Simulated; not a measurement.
# ClLuO4Bi2, r2SCAN: a self-consistent calculation at fixed positions

Program: an electronic-structure code (development build), plane waves with its own PAW datasets. The cell is strained, with displaced atoms. It was generated, and needn't be a real material.

## Input

Lengths are in Å, energies in eV and positions fractional. Keys for the starting density, mixing and convergence are left out.

```yaml
crystal:
  lattice:
    - [3.756089, -0.006515, 0.062305]
    - [-0.006515, 3.70418, 0.037895]
    - [0.144322, 0.08778, 8.69297]
  atoms:
    - { symbol: Cl, position: [0.002226, 0.02622, 0.508493] }
    - { symbol: Lu, position: [0.994021, 0.013882, 0.003557] }
    - { symbol: O, position: [0.525378, 0.005057, 0.846781] }
    - { symbol: O, position: [0.993599, 0.510665, 0.83366] }
    - { symbol: O, position: [0.50877, 0.008787, 0.153373] }
    - { symbol: O, position: [0.004322, 0.508204, 0.155734] }
    - { symbol: Bi, position: [0.512466, 0.519238, 0.722758] }
    - { symbol: Bi, position: [0.483218, 0.500275, 0.28125] }
kpoints:
  mp_grid: { grid: [5, 5, 2], shift: [0.5, 0.5, 0.5] }
magnetization:
  spin_polarized: false
scf:
  occupations: { method: fermi_dirac }
  lower_state_search: "off"
hamiltonian:
  pseudopotentials: { kind: paw }
  xc: r2scan
basis:
  ecutwfc: 500
```

## Result

- Free energy: -42930.3447 eV per cell, -5366.2931 eV per atom (its zero depends on the PAW datasets)
- Energy extrapolated to zero smearing: -42930.3447 eV per cell
- Valence electrons: 86
- k-points at the start of the run: 25
- Spin: not polarised

Electrons near each atom are the smooth valence density's integral over a sphere (radii in Å: Cl 1.28, Lu 1.40, O 0.95, Bi 1.40). The spheres may overlap, only waves up to 11 Å⁻¹ are summed, and the values aren't ionic charges.

| Atom | Electrons |
|---|---|
| Cl 1 | 6.25 |
| Lu 2 | 23.05 |
| O 3 | 5.82 |
| O 4 | 5.83 |
| O 5 | 5.82 |
| O 6 | 5.82 |
| Bi 7 | 12.97 |
| Bi 8 | 12.86 |

Long-wave Fourier components of the smooth valence density, as its integral over the cell times exp(-iG·r), in electrons:

| h k l | d, Å | Re | Im |
|---|---|---|---|
| 0 0 1 | 8.688 | 24.9 | 0.12 |
| 0 0 2 | 4.344 | -2.59 | -1.28 |
| 1 0 0 | 3.755 | 4.91 | 1.55 |
| 0 1 0 | 3.704 | 4.74 | -1.10 |
| 1 0 1 | 3.489 | 15.2 | 1.41 |
| 0 1 1 | 3.432 | 16.9 | -1.41 |
| 1 0 -1 | 3.405 | 19.5 | 1.47 |
| 0 1 -1 | 3.382 | 19.2 | -0.69 |
| 0 0 3 | 2.896 | 4.09 | -1.77 |
| 1 0 2 | 2.889 | 33.1 | -1.26 |
| 0 1 2 | 2.847 | 34.4 | -4.10 |
| 1 0 -2 | 2.795 | 32.5 | 1.97 |
| 0 1 -2 | 2.790 | 33.7 | -1.74 |
| 1 -1 0 | 2.642 | 15.6 | 3.43 |

This state isn't known to be the ground state.
